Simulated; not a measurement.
# Br10B4, a composed functional: a self-consistent calculation at fixed positions

Program: an electronic-structure code (development build), plane waves with its own PAW datasets. The cell is a known structure type with other elements put in, at an estimated volume. It was generated, and needn't be a real material.

## Input

Lengths are in Å, energies in eV and positions fractional. Keys for the starting density, mixing and convergence are left out.

```yaml
crystal:
  lattice:
    - [7.279225, 0.0, 0.0]
    - [0.0, 3.91954, 0.0]
    - [-0.345738, 0.0, 12.377672]
  atoms:
    - { symbol: Br, position: [0.3458, 0.25, 0.8857] }
    - { symbol: Br, position: [0.6542, 0.75, 0.1143] }
    - { symbol: Br, position: [0.8537, 0.25, 0.9295] }
    - { symbol: Br, position: [0.1463, 0.75, 0.0705] }
    - { symbol: B, position: [0.9247, 0.25, 0.16441] }
    - { symbol: B, position: [0.0753, 0.75, 0.83559] }
    - { symbol: B, position: [0.4217, 0.25, 0.66277] }
    - { symbol: B, position: [0.5783, 0.75, 0.33723] }
    - { symbol: Br, position: [0.3232, 0.25, 0.2702] }
    - { symbol: Br, position: [0.6768, 0.75, 0.7298] }
    - { symbol: Br, position: [0.0395, 0.25, 0.6738] }
    - { symbol: Br, position: [0.9605, 0.75, 0.3262] }
    - { symbol: Br, position: [0.6872, 0.25, 0.4921] }
    - { symbol: Br, position: [0.3128, 0.75, 0.5079] }
kpoints:
  mp_grid: { grid: [3, 5, 2], shift: [0.5, 0.5, 0.0] }
magnetization:
  spin_polarized: false
scf:
  occupations: { method: fermi_dirac }
  lower_state_search: "off"
hamiltonian:
  pseudopotentials: { kind: paw }
  xc: { exchange: r2scan, correlation: pbesol }
basis:
  ecutwfc: 500
```

## Result

- Free energy: -28602.5980 eV per cell, -2043.0427 eV per atom (its zero depends on the PAW datasets)
- Energy extrapolated to zero smearing: -28602.3551 eV per cell
- Valence electrons: 82
- k-points at the start of the run: 12
- Spin: not polarised

Electrons near each atom are the smooth valence density's integral over a sphere (radii in Å: Br 1.40, B 1.15). The spheres may overlap, only waves up to 11 Å⁻¹ are summed, and the values aren't ionic charges.

| Atom | Electrons |
|---|---|
| Br 1 | 5.90 |
| Br 2 | 5.90 |
| Br 3 | 5.90 |
| Br 4 | 5.90 |
| B 5 | 1.80 |
| B 6 | 1.80 |
| B 7 | 1.77 |
| B 8 | 1.77 |
| Br 9 | 5.90 |
| Br 10 | 5.90 |
| Br 11 | 5.90 |
| Br 12 | 5.90 |
| Br 13 | 5.90 |
| Br 14 | 5.90 |

Long-wave Fourier components of the smooth valence density, as its integral over the cell times exp(-iG·r), in electrons:

| h k l | d, Å | Re | Im |
|---|---|---|---|
| 0 0 1 | 12.378 | 0.89 | 0.00 |
| 1 0 0 | 7.276 | 2.18 | 0.00 |
| 1 0 -1 | 6.351 | 6.68 | 0.00 |
| 1 0 1 | 6.198 | 4.25 | 0.00 |
| 0 0 2 | 6.189 | -1.71 | 0.00 |
| 1 0 -2 | 4.781 | -3.31 | 0.00 |
| 1 0 2 | 4.651 | -0.78 | 0.00 |
| 0 0 3 | 4.126 | 0.34 | 0.00 |
| 0 1 1 | 3.737 | 7.26 | 0.00 |
| 0 1 -1 | 3.737 | -7.26 | 0.00 |
| 2 0 0 | 3.638 | -4.61 | 0.00 |
| 1 0 -3 | 3.633 | 0.69 | 0.00 |
| 1 0 3 | 3.547 | 13.4 | 0.00 |
| 2 0 -1 | 3.517 | -2.07 | 0.00 |

This state isn't known to be the ground state.
